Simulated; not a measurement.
# V3O6, PBE: a self-consistent calculation at fixed positions

Program: an electronic-structure code (development build), plane waves with its own PAW datasets. The cell is a known structure type with other elements put in, then strained and with its atoms displaced. It was generated, and needn't be a real material.

## Input

Lengths are in Å, energies in eV and positions fractional. Keys for the starting density, mixing and convergence are left out.

```yaml
crystal:
  lattice:
    - [-0.032106, 3.566132, -0.069626]
    - [4.775295, -1.825423, 0.059512]
    - [2.469948, 0.100044, -6.238914]
  atoms:
    - { symbol: V, position: [0.998036, 0.013799, 0.994356] }
    - { symbol: V, position: [0.816064, 0.616937, 0.650956] }
    - { symbol: V, position: [0.204729, 0.397167, 0.344982] }
    - { symbol: O, position: [0.672438, 0.282178, 0.89146] }
    - { symbol: O, position: [0.355217, 0.700829, 0.108212] }
    - { symbol: O, position: [0.960632, 0.919692, 0.728949] }
    - { symbol: O, position: [0.046838, 0.069953, 0.280664] }
    - { symbol: O, position: [0.704462, 0.381342, 0.430254] }
    - { symbol: O, position: [0.333477, 0.633212, 0.556774] }
kpoints:
  mp_grid: { grid: [6, 4, 3], shift: [0.5, 0.0, 0.5] }
magnetization:
  spin_polarized: false
scf:
  occupations: { method: fermi_dirac }
  lower_state_search: "off"
hamiltonian:
  pseudopotentials: { kind: paw }
  xc: pbe
basis:
  ecutwfc: 420
```

## Result

- Free energy: -12146.3517 eV per cell, -1349.5946 eV per atom (its zero depends on the PAW datasets)
- Energy extrapolated to zero smearing: -12146.1744 eV per cell
- Valence electrons: 75
- k-points at the start of the run: 36
- Spin: not polarised

Electrons near each atom are the smooth valence density's integral over a sphere (radii in Å: V 1.40, O 0.95). The spheres may overlap, only waves up to 11 Å⁻¹ are summed, and the values aren't ionic charges.

| Atom | Electrons |
|---|---|
| V 1 | 12.09 |
| V 2 | 13.69 |
| V 3 | 13.90 |
| O 4 | 5.65 |
| O 5 | 5.68 |
| O 6 | 5.71 |
| O 7 | 5.66 |
| O 8 | 5.74 |
| O 9 | 5.73 |

Long-wave Fourier components of the smooth valence density, as its integral over the cell times exp(-iG·r), in electrons:

| h k l | d, Å | Re | Im |
|---|---|---|---|
| 0 0 1 | 6.248 | -5.11 | -0.14 |
| 0 1 1 | 4.462 | 10.5 | -0.29 |
| 0 1 0 | 4.433 | -6.12 | 0.30 |
| 1 -1 0 | 3.342 | 13.8 | 1.39 |
| 1 0 0 | 3.272 | 14.8 | 0.44 |
| 0 1 2 | 3.150 | 24.9 | 0.25 |
| 1 0 1 | 3.125 | -13.7 | 1.70 |
| 0 0 2 | 3.124 | 2.14 | 1.51 |
| 0 1 -1 | 3.119 | 28.3 | -2.91 |
| 1 -1 -1 | 3.079 | -13.4 | 1.70 |
| 1 -1 1 | 2.831 | 16.8 | 1.03 |
| 1 0 -1 | 2.715 | 18.3 | -0.95 |
| 1 0 2 | 2.480 | -2.92 | 1.63 |
| 1 -1 -2 | 2.406 | -2.24 | 1.69 |

This state isn't known to be the ground state.
